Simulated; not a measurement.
# O2Na5NiS, PBEsol: a self-consistent calculation at fixed positions

Program: an electronic-structure code (development build), plane waves with its own PAW datasets. The cell is a known structure type with other elements put in, at an estimated volume. It was generated, and needn't be a real material.

## Input

Lengths are in Å, energies in eV and positions fractional. Keys for the starting density, mixing and convergence are left out.

```yaml
crystal:
  lattice:
    - [4.481966, 0.0, 0.0]
    - [0.0, 4.481966, 0.0]
    - [0.0, 0.0, 8.06941]
  atoms:
    - { symbol: O, position: [0.0, 0.0, 0.2198] }
    - { symbol: O, position: [0.0, 0.0, 0.7802] }
    - { symbol: Na, position: [0.5, 0.0, 0.2622] }
    - { symbol: Na, position: [0.0, 0.5, 0.2622] }
    - { symbol: Na, position: [0.5, 0.0, 0.7378] }
    - { symbol: Na, position: [0.0, 0.5, 0.7378] }
    - { symbol: Ni, position: [0.0, 0.0, 0.0] }
    - { symbol: Na, position: [0.0, 0.0, 0.5] }
    - { symbol: S, position: [0.5, 0.5, 0.5] }
kpoints:
  mp_grid: { grid: [4, 4, 3], shift: [0.0, 0.0, 0.0] }
magnetization:
  spin_polarized: false
scf:
  occupations: { method: fermi_dirac }
  lower_state_search: "off"
hamiltonian:
  pseudopotentials: { kind: paw }
  xc: pbesol
basis:
  ecutwfc: 420
```

## Result

- Free energy: -15195.2351 eV per cell, -1688.3595 eV per atom (its zero depends on the PAW datasets)
- Energy extrapolated to zero smearing: -15195.1232 eV per cell
- Valence electrons: 81
- k-points at the start of the run: 12
- Spin: not polarised

Electrons near each atom are the smooth valence density's integral over a sphere (radii in Å: O 0.95, Na 1.40, Ni 1.38, S 1.32). The spheres may overlap, only waves up to 11 Å⁻¹ are summed, and the values aren't ionic charges.

| Atom | Electrons |
|---|---|
| O 1 | 5.67 |
| O 2 | 5.67 |
| Na 3 | 8.44 |
| Na 4 | 8.44 |
| Na 5 | 8.44 |
| Na 6 | 8.44 |
| Ni 7 | 18.25 |
| Na 8 | 8.42 |
| S 9 | 5.25 |

Long-wave Fourier components of the smooth valence density, as its integral over the cell times exp(-iG·r), in electrons:

| h k l | d, Å | Re | Im |
|---|---|---|---|
| 0 0 1 | 8.069 | 2.88 | 0.00 |
| 0 1 0 | 4.482 | 29.8 | 0.00 |
| 1 0 0 | 4.482 | 29.8 | 0.00 |
| 0 0 2 | 4.035 | -12.4 | 0.00 |
| 0 1 1 | 3.918 | 13.6 | 0.00 |
| 0 1 -1 | 3.918 | 13.6 | 0.00 |
| 1 0 1 | 3.918 | 13.6 | 0.00 |
| 1 0 -1 | 3.918 | 13.6 | 0.00 |
| 1 1 0 | 3.169 | 5.72 | 0.00 |
| 1 -1 0 | 3.169 | 5.72 | 0.00 |
| 0 1 2 | 2.999 | 9.02 | 0.00 |
| 0 1 -2 | 2.999 | 9.02 | 0.00 |
| 1 0 2 | 2.999 | 9.02 | 0.00 |
| 1 0 -2 | 2.999 | 9.02 | 0.00 |

This state isn't known to be the ground state.
